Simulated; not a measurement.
# Ba2Cd2Sb2F2, PBE: a self-consistent calculation at fixed positions

Program: an electronic-structure code (development build), plane waves with its own PAW datasets. The cell is strained, with displaced atoms. It was generated, and needn't be a real material.

## Input

Lengths are in Å, energies in eV and positions fractional. Keys for the starting density, mixing and convergence are left out.

```yaml
crystal:
  lattice:
    - [4.617166, -0.034413, -0.006482]
    - [-0.034413, 4.541434, 0.00326]
    - [-0.013787, 0.006935, 9.623223]
  atoms:
    - { symbol: Ba, position: [0.246428, 0.233878, 0.356299] }
    - { symbol: Ba, position: [0.751947, 0.768145, 0.650796] }
    - { symbol: Cd, position: [0.266667, 0.756295, 0.998343] }
    - { symbol: Cd, position: [0.769159, 0.234902, 0.99921] }
    - { symbol: Sb, position: [0.271746, 0.24627, 0.81094] }
    - { symbol: Sb, position: [0.757657, 0.731494, 0.186268] }
    - { symbol: F, position: [0.250016, 0.743675, 0.502563] }
    - { symbol: F, position: [0.758703, 0.253873, 0.495721] }
kpoints:
  mp_grid: { grid: [4, 4, 2], shift: [0.0, 0.0, 0.0] }
magnetization:
  spin_polarized: false
scf:
  occupations: { method: fermi_dirac }
  lower_state_search: "off"
hamiltonian:
  pseudopotentials: { kind: paw }
  xc: pbe
basis:
  ecutwfc: 420
```

## Result

- Free energy: -43002.4653 eV per cell, -5375.3082 eV per atom (its zero depends on the PAW datasets)
- Energy extrapolated to zero smearing: -43002.4564 eV per cell
- Valence electrons: 104
- k-points at the start of the run: 20
- Spin: not polarised

Electrons near each atom are the smooth valence density's integral over a sphere (radii in Å: Ba 1.40, Cd 1.40, Sb 1.40, F 0.96). The spheres may overlap, only waves up to 11 Å⁻¹ are summed, and the values aren't ionic charges.

| Atom | Electrons |
|---|---|
| Ba 1 | 7.35 |
| Ba 2 | 7.35 |
| Cd 3 | 18.75 |
| Cd 4 | 18.75 |
| Sb 5 | 13.22 |
| Sb 6 | 13.21 |
| F 7 | 6.69 |
| F 8 | 6.69 |

Long-wave Fourier components of the smooth valence density, as its integral over the cell times exp(-iG·r), in electrons:

| h k l | d, Å | Re | Im |
|---|---|---|---|
| 0 0 1 | 9.623 | 24.7 | 0.55 |
| 0 0 2 | 4.812 | 26.1 | 0.51 |
| 1 0 0 | 4.617 | -0.22 | 0.05 |
| 0 1 0 | 4.541 | 2.00 | -0.03 |
| 1 0 -1 | 4.167 | -12.9 | 2.38 |
| 1 0 1 | 4.158 | 11.7 | -1.58 |
| 0 1 1 | 4.109 | 13.1 | 1.93 |
| 0 1 -1 | 4.104 | -10.2 | -1.11 |
| 1 0 -2 | 3.336 | -20.0 | 1.00 |
| 1 0 2 | 3.327 | 22.2 | -1.40 |
| 0 1 2 | 3.305 | 23.5 | 0.94 |
| 0 1 -2 | 3.300 | -19.6 | -0.95 |
| 1 -1 0 | 3.262 | -12.9 | 1.37 |
| 1 1 0 | 3.213 | 13.0 | -2.18 |

This state isn't known to be the ground state.
